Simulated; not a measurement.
# O12C4Na8Pb, r2SCAN: a self-consistent calculation at fixed positions

Program: an electronic-structure code (development build), plane waves with its own PAW datasets. The cell is a crystal's, with a point defect. It was generated, and needn't be a real material.

## Input

Lengths are in Å, energies in eV and positions fractional. Keys for the starting density, mixing and convergence are left out.

```yaml
crystal:
  lattice:
    - [4.706715, 8.29932, -0.023314]
    - [4.582062, -2.69493, 0.02692]
    - [0.748454, 0.038992, -6.589112]
  atoms:
    - { symbol: O, position: [0.20196, 0.016583, 0.719942] }
    - { symbol: O, position: [0.700447, 0.502487, 0.726368] }
    - { symbol: O, position: [0.107184, 0.66654, 0.292067] }
    - { symbol: O, position: [0.606183, 0.183723, 0.286729] }
    - { symbol: O, position: [0.293699, 0.493929, 0.290845] }
    - { symbol: O, position: [0.796706, 0.008255, 0.260948] }
    - { symbol: O, position: [0.418516, 0.826265, 0.716055] }
    - { symbol: O, position: [0.898592, 0.304981, 0.719701] }
    - { symbol: C, position: [0.333886, 0.001697, 0.746679] }
    - { symbol: C, position: [0.832007, 0.510987, 0.756034] }
    - { symbol: C, position: [0.17412, 0.501443, 0.241821] }
    - { symbol: C, position: [0.666556, 0.019457, 0.256345] }
    - { symbol: Na, position: [0.994213, 0.999576, 0.016134] }
    - { symbol: Na, position: [0.506181, 0.522582, 0.998534] }
    - { symbol: Na, position: [0.003332, 0.987441, 0.494367] }
    - { symbol: Na, position: [0.487868, 0.504792, 0.510673] }
    - { symbol: O, position: [0.385388, 0.171334, 0.798931] }
    - { symbol: O, position: [0.89005, 0.676281, 0.808137] }
    - { symbol: O, position: [0.120669, 0.313499, 0.203586] }
    - { symbol: O, position: [0.608104, 0.81716, 0.201515] }
    - { symbol: Na, position: [0.337777, 0.012439, 0.255451] }
    - { symbol: Na, position: [0.835347, 0.500089, 0.24292] }
    - { symbol: Na, position: [0.181054, 0.486847, 0.756728] }
    - { symbol: Na, position: [0.676314, 0.011651, 0.748138] }
    - { symbol: Pb, position: [0.759996, 0.697516, 0.541832] }
kpoints:
  mp_grid: { grid: [2, 4, 3], shift: [0.5, 0.5, 0.0] }
magnetization:
  spin_polarized: false
scf:
  occupations: { method: fermi_dirac }
  lower_state_search: "off"
hamiltonian:
  pseudopotentials: { kind: paw }
  xc: r2scan
basis:
  ecutwfc: 500
```

## Result

- Free energy: -31646.0881 eV per cell, -1265.8435 eV per atom (its zero depends on the PAW datasets)
- Energy extrapolated to zero smearing: -31646.0646 eV per cell
- Valence electrons: 174
- k-points at the start of the run: 12
- Spin: not polarised

Electrons near each atom are the smooth valence density's integral over a sphere (radii in Å: O 0.95, C 1.06, Na 1.40, Pb 1.40). The spheres may overlap, only waves up to 11 Å⁻¹ are summed, and the values aren't ionic charges.

| Atom | Electrons |
|---|---|
| O 1 | 5.98 |
| O 2 | 6.50 |
| O 3 | 6.22 |
| O 4 | 6.35 |
| O 5 | 6.13 |
| O 6 | 6.10 |
| O 7 | 6.02 |
| O 8 | 5.96 |
| C 9 | 6.93 |
| C 10 | 7.12 |
| C 11 | 7.51 |
| C 12 | 7.18 |
| Na 13 | 8.22 |
| Na 14 | 8.21 |
| Na 15 | 8.27 |
| Na 16 | 8.29 |
| O 17 | 6.30 |
| O 18 | 6.30 |
| O 19 | 6.19 |
| O 20 | 5.98 |
| Na 21 | 8.14 |
| Na 22 | 8.45 |
| Na 23 | 8.14 |
| Na 24 | 8.51 |
| Pb 25 | 14.04 |

Long-wave Fourier components of the smooth valence density, as the integral over the cell of the density times exp(-iG·r), in electrons:

| h k l | d, Å | Re | Im |
|---|---|---|---|
| 1 0 0 | 9.520 | -0.20 | 12.7 |
| 0 0 1 | 6.591 | -13.2 | 2.41 |
| 1 0 1 | 5.592 | -3.03 | -10.1 |
| 0 1 0 | 5.293 | -2.97 | 9.04 |
| 1 0 -1 | 5.262 | 3.54 | -6.23 |
| 2 0 0 | 4.760 | -10.6 | 2.84 |
| 1 -1 0 | 4.669 | 14.2 | -0.83 |
| 1 1 0 | 4.585 | -10.5 | -2.41 |
| 0 1 1 | 4.322 | 0.34 | -9.98 |
| 2 0 1 | 3.983 | -0.38 | -3.84 |
| 1 1 1 | 3.973 | 17.1 | -2.33 |
| 0 1 -1 | 3.956 | 4.48 | -7.27 |
| 1 -1 -1 | 3.899 | -15.7 | 0.50 |
| 2 0 -1 | 3.745 | 22.3 | 1.51 |

This state isn't known to be the ground state.
